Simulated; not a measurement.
# BaThO3, PBEsol: a self-consistent calculation at fixed positions

Program: an electronic-structure code (development build), plane waves with its own PAW datasets. The cell is strained, with displaced atoms. It was generated, and needn't be a real material.

## Input

Lengths are in Å, energies in eV and positions fractional. Keys for the starting density, mixing and convergence are left out.

```yaml
crystal:
  lattice:
    - [4.476233, -0.000928, 0.000886]
    - [-0.000928, 4.475529, 0.001452]
    - [0.000886, 0.001452, 4.475751]
  atoms:
    - { symbol: Ba, position: [0.968759, 0.994622, 0.976937] }
    - { symbol: Th, position: [0.528949, 0.486268, 0.501567] }
    - { symbol: O, position: [0.478613, 0.5074, 0.995649] }
    - { symbol: O, position: [0.002017, 0.51686, 0.506599] }
    - { symbol: O, position: [0.509305, 0.005034, 0.474241] }
kpoints:
  mp_grid: { grid: [4, 4, 4], shift: [0.5, 0.5, 0.5] }
magnetization:
  spin_polarized: false
scf:
  occupations: { method: cold, width: 0.2955 }
  lower_state_search: "off"
hamiltonian:
  pseudopotentials: { kind: paw }
  xc: pbesol
basis:
  ecutwfc: 420
```

## Result

- Free energy: -20609.7490 eV per cell, -4121.9498 eV per atom (its zero depends on the PAW datasets)
- Energy extrapolated to zero smearing: -20609.7490 eV per cell
- Valence electrons: 40
- k-points at the start of the run: 32
- Spin: not polarised

Electrons near each atom are the smooth valence density's integral over a sphere (radii in Å: Ba 1.40, Th 1.40, O 0.95). The spheres may overlap, only waves up to 11 Å⁻¹ are summed, and the values aren't ionic charges.

| Atom | Electrons |
|---|---|
| Ba 1 | 7.30 |
| Th 2 | 9.05 |
| O 3 | 5.69 |
| O 4 | 5.71 |
| O 5 | 5.70 |

Long-wave Fourier components of the smooth valence density, as its integral over the cell times exp(-iG·r), in electrons:

| h k l | d, Å | Re | Im |
|---|---|---|---|
| 1 0 0 | 4.476 | -6.59 | 1.92 |
| 0 0 1 | 4.476 | -6.63 | 0.41 |
| 0 1 0 | 4.476 | -6.59 | 0.26 |
| 0 1 1 | 3.166 | 3.34 | -0.22 |
| 1 0 1 | 3.166 | 3.17 | 0.38 |
| 1 -1 0 | 3.166 | 3.16 | -0.04 |
| 1 0 -1 | 3.164 | 3.27 | -2.26 |
| 1 1 0 | 3.164 | 3.34 | 1.84 |
| 0 1 -1 | 3.164 | 3.47 | 0.98 |
| 1 -1 -1 | 2.585 | 11.8 | 1.20 |
| 1 1 1 | 2.585 | 11.6 | 1.32 |
| 1 -1 1 | 2.584 | 11.7 | 3.16 |
| 1 1 -1 | 2.583 | 11.7 | -0.63 |
| 2 0 0 | 2.238 | 13.5 | 0.38 |

This state isn't known to be the ground state.
